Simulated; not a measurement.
# N4H8MnCl2, RPBE: a self-consistent calculation at fixed positions

Program: an electronic-structure code (development build), plane waves with its own PAW datasets. The cell is a slab in vacuum. It was generated, and needn't be a real material.

## Input

Lengths are in Å, energies in eV and positions fractional. Keys for the starting density, mixing and convergence are left out.

```yaml
crystal:
  lattice:
    - [4.257151, 0.0, 0.0]
    - [1.084453, 6.047873, 0.0]
    - [0.0, 0.0, 13.722348]
  atoms:
    - { symbol: "N", position: [0.800703, 0.370669, 0.339365] }
    - { symbol: "N", position: [0.564229, 0.241184, 0.300626] }
    - { symbol: "N", position: [0.379955, 0.751585, 0.026005] }
    - { symbol: "N", position: [0.638416, 0.883647, 0.076853] }
    - { symbol: H, position: [0.689522, 0.45532, 0.400659] }
    - { symbol: H, position: [0.662206, 0.09974, 0.268141] }
    - { symbol: H, position: [0.702037, 0.817105, 0.41248] }
    - { symbol: H, position: [0.547729, 0.0275, 0.109939] }
    - { symbol: Mn, position: [0.207751, 0.113078, 0.400399] }
    - { symbol: Cl, position: [0.098491, 0.281232, 0.088448] }
    - { symbol: Cl, position: [0.141204, 0.798713, 0.282905] }
    - { symbol: H, position: [0.860112, 0.462549, 0.290049] }
    - { symbol: H, position: [0.403114, 0.351447, 0.247891] }
    - { symbol: H, position: [0.350066, 0.667882, 0.084955] }
    - { symbol: H, position: [0.761301, 0.745508, 0.127343] }
kpoints:
  mp_grid: { grid: [4, 3, 1], shift: [0.0, 0.0, 0.0] }
magnetization:
  spin_polarized: false
scf:
  occupations: { method: methfessel_paxton, width: 0.0113 }
  lower_state_search: "off"
hamiltonian:
  pseudopotentials: { kind: paw }
  xc: rpbe
basis:
  ecutwfc: 420
```

## Result

- Free energy: -7732.3762 eV per cell, -515.4917 eV per atom (its zero depends on the PAW datasets)
- Energy extrapolated to zero smearing: -7732.3761 eV per cell
- Valence electrons: 57
- k-points at the start of the run: 7
- Spin: not polarised

Electrons near each atom are the smooth valence density's integral over a sphere (radii in Å: N 1.02, H 0.66, Mn 1.40, Cl 1.28). The spheres may overlap, only waves up to 11 Å⁻¹ are summed, and the values aren't ionic charges.

| Atom | Electrons |
|---|---|
| N 1 | 5.44 |
| N 2 | 5.32 |
| N 3 | 4.74 |
| N 4 | 5.02 |
| H 5 | 0.89 |
| H 6 | 0.99 |
| H 7 | 0.51 |
| H 8 | 0.95 |
| Mn 9 | 13.83 |
| Cl 10 | 6.11 |
| Cl 11 | 6.15 |
| H 12 | 1.11 |
| H 13 | 0.77 |
| H 14 | 1.06 |
| H 15 | 0.76 |

Long-wave Fourier components of the smooth valence density, as its integral over the cell times exp(-iG·r), in electrons:

| h k l | d, Å | Re | Im |
|---|---|---|---|
| 0 0 1 | 13.722 | -1.93 | -36.3 |
| 0 0 2 | 6.861 | 1.49 | 11.5 |
| 0 1 0 | 6.048 | 10.8 | -8.38 |
| 0 1 1 | 5.534 | -11.9 | 5.74 |
| 0 1 -1 | 5.534 | 3.40 | 17.0 |
| 0 0 3 | 4.574 | 18.5 | -18.5 |
| 0 1 2 | 4.537 | 14.9 | 7.25 |
| 0 1 -2 | 4.537 | -6.29 | -1.99 |
| 1 0 0 | 4.190 | 0.41 | -10.1 |
| 1 0 1 | 4.008 | -9.17 | 2.32 |
| 1 0 -1 | 4.008 | -0.28 | 5.30 |
| 1 1 0 | 3.770 | -3.45 | -13.4 |
| 0 1 3 | 3.648 | -5.68 | -11.4 |
| 0 1 -3 | 3.648 | 7.18 | 6.60 |

This state isn't known to be the ground state.
